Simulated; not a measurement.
# Sn2Ho4, PBE: a self-consistent calculation at fixed positions

Program: an electronic-structure code (development build), plane waves with its own PAW datasets. The cell is a known structure type with other elements put in, then strained and with its atoms displaced. It was generated, and needn't be a real material.

## Input

Lengths are in Å, energies in eV and positions fractional. Keys for the starting density, mixing and convergence are left out.

```yaml
crystal:
  lattice:
    - [2.614645, 4.531371, 0.075881]
    - [-2.615087, 4.531626, 0.040167]
    - [0.044662, 0.083789, 6.469106]
  atoms:
    - { symbol: Sn, position: [0.328523, 0.328283, 0.246821] }
    - { symbol: Sn, position: [0.671213, 0.675752, 0.748352] }
    - { symbol: Ho, position: [0.012054, 0.013759, 0.984868] }
    - { symbol: Ho, position: [0.987794, 0.01684, 0.48527] }
    - { symbol: Ho, position: [0.34296, 0.32743, 0.747695] }
    - { symbol: Ho, position: [0.693125, 0.659667, 0.25106] }
kpoints:
  mp_grid: { grid: [4, 4, 3], shift: [0.0, 0.5, 0.5] }
magnetization:
  spin_polarized: false
scf:
  occupations: { method: fermi_dirac }
  lower_state_search: "off"
hamiltonian:
  pseudopotentials: { kind: paw }
  xc: pbe
basis:
  ecutwfc: 420
```

## Result

- Free energy: -57320.0842 eV per cell, -9553.3474 eV per atom (its zero depends on the PAW datasets)
- Energy extrapolated to zero smearing: -57318.7983 eV per cell
- Valence electrons: 112
- k-points at the start of the run: 24
- Spin: not polarised

Electrons near each atom are the smooth valence density's integral over a sphere (radii in Å: Sn 1.40, Ho 1.40). The spheres may overlap, only waves up to 11 Å⁻¹ are summed, and the values aren't ionic charges.

| Atom | Electrons |
|---|---|
| Sn 1 | 12.44 |
| Sn 2 | 12.44 |
| Ho 3 | 19.02 |
| Ho 4 | 19.02 |
| Ho 5 | 19.07 |
| Ho 6 | 19.07 |

Long-wave Fourier components of the smooth valence density, as its integral over the cell times exp(-iG·r), in electrons:

| h k l | d, Å | Re | Im |
|---|---|---|---|
| 0 0 1 | 6.467 | -0.28 | 0.05 |
| 1 1 0 | 4.530 | 3.02 | -1.74 |
| 0 1 0 | 4.530 | 6.60 | -3.82 |
| 1 0 0 | 4.528 | 8.15 | 1.75 |
| 1 1 1 | 3.756 | -9.74 | -0.19 |
| 1 0 1 | 3.753 | 10.6 | -5.65 |
| 0 1 1 | 3.712 | 9.56 | 1.50 |
| 0 1 -1 | 3.708 | -9.28 | -1.20 |
| 1 0 -1 | 3.667 | -10.3 | 0.59 |
| 1 1 -1 | 3.666 | 9.53 | -3.61 |
| 0 0 2 | 3.233 | -18.0 | 4.56 |
| 1 1 2 | 2.664 | 47.0 | 1.53 |
| 1 0 2 | 2.663 | 41.9 | 3.70 |
| 0 1 2 | 2.633 | 43.0 | 2.95 |

This state isn't known to be the ground state.
